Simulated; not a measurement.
# Nd2O12C6H6, a composed functional: a self-consistent calculation at fixed positions

Program: an electronic-structure code (development build), plane waves with its own PAW datasets. The cell is strained, with displaced atoms. It was generated, and needn't be a real material.

## Input

Lengths are in Å, energies in eV and positions fractional. Keys for the starting density, mixing and convergence are left out.

```yaml
crystal:
  lattice:
    - [5.329354, 2.922421, 1.191812]
    - [-5.453153, 3.023854, 1.446864]
    - [-0.071913, -6.224587, 5.905556]
  atoms:
    - { symbol: Nd, position: [0.415548, 0.423111, 0.412329], spin: 3.0 }
    - { symbol: Nd, position: [0.900302, 0.911707, 0.895343], spin: 3.0 }
    - { symbol: O, position: [0.013288, 0.003003, 0.248294] }
    - { symbol: O, position: [0.468973, 0.469346, 0.728399] }
    - { symbol: O, position: [0.353708, 0.081999, 0.102654] }
    - { symbol: O, position: [0.883961, 0.623214, 0.614991] }
    - { symbol: O, position: [0.096448, 0.354752, 0.104327] }
    - { symbol: O, position: [0.604991, 0.843712, 0.608862] }
    - { symbol: O, position: [0.455212, 0.043547, 0.443542] }
    - { symbol: O, position: [0.946467, 0.530435, 0.958619] }
    - { symbol: O, position: [0.641653, 0.668605, 0.25255] }
    - { symbol: O, position: [0.177759, 0.188709, 0.765614] }
    - { symbol: O, position: [0.04899, 0.455864, 0.459703] }
    - { symbol: O, position: [0.510286, 0.942066, 0.925356] }
    - { symbol: C, position: [0.118997, 0.580254, 0.09314] }
    - { symbol: C, position: [0.590135, 0.037235, 0.596622] }
    - { symbol: C, position: [0.87667, 0.882483, 0.337082] }
    - { symbol: C, position: [0.34198, 0.350701, 0.820081] }
    - { symbol: C, position: [0.582192, 0.118973, 0.098377] }
    - { symbol: C, position: [0.042027, 0.586877, 0.599959] }
    - { symbol: H, position: [0.1948, 0.718808, 0.197281] }
    - { symbol: H, position: [0.701191, 0.195234, 0.706908] }
    - { symbol: H, position: [0.917855, 0.930117, 0.463753] }
    - { symbol: H, position: [0.461534, 0.445469, 0.970554] }
    - { symbol: H, position: [0.717423, 0.206252, 0.207909] }
    - { symbol: H, position: [0.236996, 0.70769, 0.712174] }
kpoints:
  mp_grid: { grid: [4, 4, 3], shift: [0.5, 0.0, 0.5] }
magnetization:
  spin_polarized: true
scf:
  occupations: { method: fermi_dirac, width: 0.1324 }
hamiltonian:
  pseudopotentials: { kind: paw }
  xc: { exchange: { b88: 0.17, pbe: 0.83 }, correlation: lyp }
basis:
  ecutwfc: 420
```

## Result

- Free energy: -23077.9180 eV per cell, -887.6122 eV per atom (its zero depends on the PAW datasets)
- Energy extrapolated to zero smearing: -23077.8497 eV per cell
- Valence electrons: 130
- k-points at the start of the run: 24
- Spin: collinear
- Total spin moment of the cell: about 6.0 μB

Electrons near each atom are the smooth valence density's integral over a sphere (radii in Å: Nd 1.40, O 0.95, C 1.06, H 0.66). The spheres may overlap, only waves up to 11 Å⁻¹ are summed, and the values aren't ionic charges. The spin moments are the program's own, from other spheres that don't overlap.

| Atom | Electrons | Spin moment, μB |
|---|---|---|
| Nd 1 | 11.33 | 2.90 |
| Nd 2 | 11.29 | 2.98 |
| O 3 | 5.84 | -0.01 |
| O 4 | 5.92 | -0.01 |
| O 5 | 5.83 | -0.01 |
| O 6 | 6.19 | 0.00 |
| O 7 | 5.77 | -0.02 |
| O 8 | 5.92 | -0.01 |
| O 9 | 5.70 | -0.01 |
| O 10 | 5.91 | -0.01 |
| O 11 | 5.81 | -0.01 |
| O 12 | 6.52 | 0.00 |
| O 13 | 5.82 | -0.01 |
| O 14 | 5.61 | -0.02 |
| C 15 | 5.16 | 0.00 |
| C 16 | 4.88 | 0.00 |
| C 17 | 5.00 | 0.00 |
| C 18 | 6.78 | 0.00 |
| C 19 | 4.63 | 0.00 |
| C 20 | 5.77 | 0.00 |
| H 21 | 1.03 | 0.00 |
| H 22 | 0.92 | 0.00 |
| H 23 | 0.98 | 0.00 |
| H 24 | 0.77 | 0.00 |
| H 25 | 1.03 | 0.00 |
| H 26 | 0.82 | 0.00 |

Long-wave Fourier components of the smooth valence density, as the integral over the cell of the density times exp(-iG·r), in electrons:

| h k l | d, Å | Re | Im |
|---|---|---|---|
| 0 0 1 | 7.919 | -1.00 | 2.32 |
| 1 -1 0 | 5.386 | 15.2 | 2.58 |
| 0 1 0 | 5.353 | -0.32 | 0.51 |
| 0 1 -1 | 5.309 | 16.5 | -1.65 |
| 1 0 -1 | 5.213 | 16.2 | -1.27 |
| 1 0 0 | 5.140 | -0.73 | -2.90 |
| 1 -1 -1 | 4.527 | -1.70 | -1.92 |
| 1 -1 1 | 4.383 | -2.85 | -0.21 |
| 0 0 2 | 3.959 | 5.64 | 1.73 |
| 0 1 1 | 3.886 | 7.50 | -4.17 |
| 1 0 -2 | 3.845 | 0.99 | 1.46 |
| 0 1 -2 | 3.836 | -3.78 | -3.75 |
| 1 0 1 | 3.758 | 7.15 | -3.09 |
| 1 1 -1 | 3.251 | 3.66 | 1.18 |

This state isn't known to be the ground state. An open f shell has many self-consistent states, and a run often ends in a higher one.
